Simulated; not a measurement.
# Ru2Mn6, PBE +U: a self-consistent calculation at fixed positions

Program: an electronic-structure code (development build), plane waves with its own PAW datasets. The cell is a known structure type with other elements put in, then strained and with its atoms displaced. It was generated, and needn't be a real material.

## Input

Lengths are in Å, energies in eV and positions fractional. Keys for the starting density, mixing and convergence are left out.

```yaml
crystal:
  lattice:
    - [-0.00158, 3.705949, 0.000389]
    - [3.706666, -0.00158, -0.003056]
    - [1.858847, 1.851382, -7.642875]
  atoms:
    - { symbol: Ru, position: [0.108288, 0.124852, 0.764592] }
    - { symbol: Ru, position: [0.866092, 0.895944, 0.242412] }
    - { symbol: Mn, position: [0.494481, 0.978444, 0.997812] }
    - { symbol: Mn, position: [0.988111, 0.496791, 0.998711] }
    - { symbol: Mn, position: [0.75443, 0.251517, 0.503254] }
    - { symbol: Mn, position: [0.251515, 0.742786, 0.505778] }
    - { symbol: Mn, position: [0.621064, 0.624471, 0.743294] }
    - { symbol: Mn, position: [0.366372, 0.364059, 0.257752] }
kpoints:
  mp_grid: { grid: [5, 5, 3], shift: [0.0, 0.0, 0.0] }
magnetization:
  spin_polarized: false
scf:
  occupations: { method: gaussian, width: 0.0125 }
  lower_state_search: "off"
hamiltonian:
  pseudopotentials: { kind: paw }
  xc: pbe
  hubbard:
    projectors: all-electron-ortho-atomic
    sites: [{ species: Mn, l: d, u_eff: 5.12 }]
basis:
  ecutwfc: 420
```

## Result

- Free energy: -35115.9768 eV per cell, -4389.4971 eV per atom (its zero depends on the PAW datasets)
- Energy extrapolated to zero smearing: -35115.9768 eV per cell
- Valence electrons: 122
- k-points at the start of the run: 38
- Spin: not polarised

Electrons near each atom are the smooth valence density's integral over a sphere (radii in Å: Ru 1.40, Mn 1.40). The spheres may overlap, only waves up to 11 Å⁻¹ are summed, and the values aren't ionic charges.

| Atom | Electrons |
|---|---|
| Ru 1 | 15.36 |
| Ru 2 | 15.29 |
| Mn 3 | 14.75 |
| Mn 4 | 14.76 |
| Mn 5 | 14.67 |
| Mn 6 | 14.68 |
| Mn 7 | 14.76 |
| Mn 8 | 14.70 |

Eigenvalues of the Hubbard occupation matrices (for one spin):

- Mn 3 3d: 0.14 0.15 0.81 0.88 0.91
- Mn 4 3d: 0.15 0.16 0.81 0.88 0.90
- Mn 5 3d: 0.12 0.14 0.86 0.88 0.91
- Mn 6 3d: 0.14 0.16 0.86 0.86 0.90
- Mn 7 3d: 0.14 0.18 0.81 0.88 0.90
- Mn 8 3d: 0.13 0.16 0.82 0.88 0.91

Long-wave Fourier components of the smooth valence density, as its integral over the cell times exp(-iG·r), in electrons:

| h k l | d, Å | Re | Im |
|---|---|---|---|
| 0 0 1 | 7.641 | 0.78 | 1.07 |
| 0 0 2 | 3.821 | 0.74 | 0.34 |
| 0 1 1 | 3.604 | 0.06 | -0.57 |
| 1 0 0 | 3.602 | 0.29 | 1.12 |
| 1 0 1 | 3.601 | 0.66 | 0.79 |
| 0 1 0 | 3.601 | 0.30 | -0.34 |
| 0 1 2 | 3.000 | 2.64 | 3.17 |
| 1 0 -1 | 2.997 | 2.96 | -0.12 |
| 1 0 2 | 2.997 | 3.66 | 0.41 |
| 0 1 -1 | 2.995 | 4.83 | 2.31 |
| 1 -1 0 | 2.622 | -2.30 | 3.65 |
| 1 1 1 | 2.620 | -1.99 | -0.88 |
| 0 0 3 | 2.547 | -0.77 | 2.39 |
| 1 -1 -1 | 2.481 | 0.01 | 0.53 |

A later search on this cell and these settings reached a state 50 meV per atom lower, so the state above isn't the ground state.
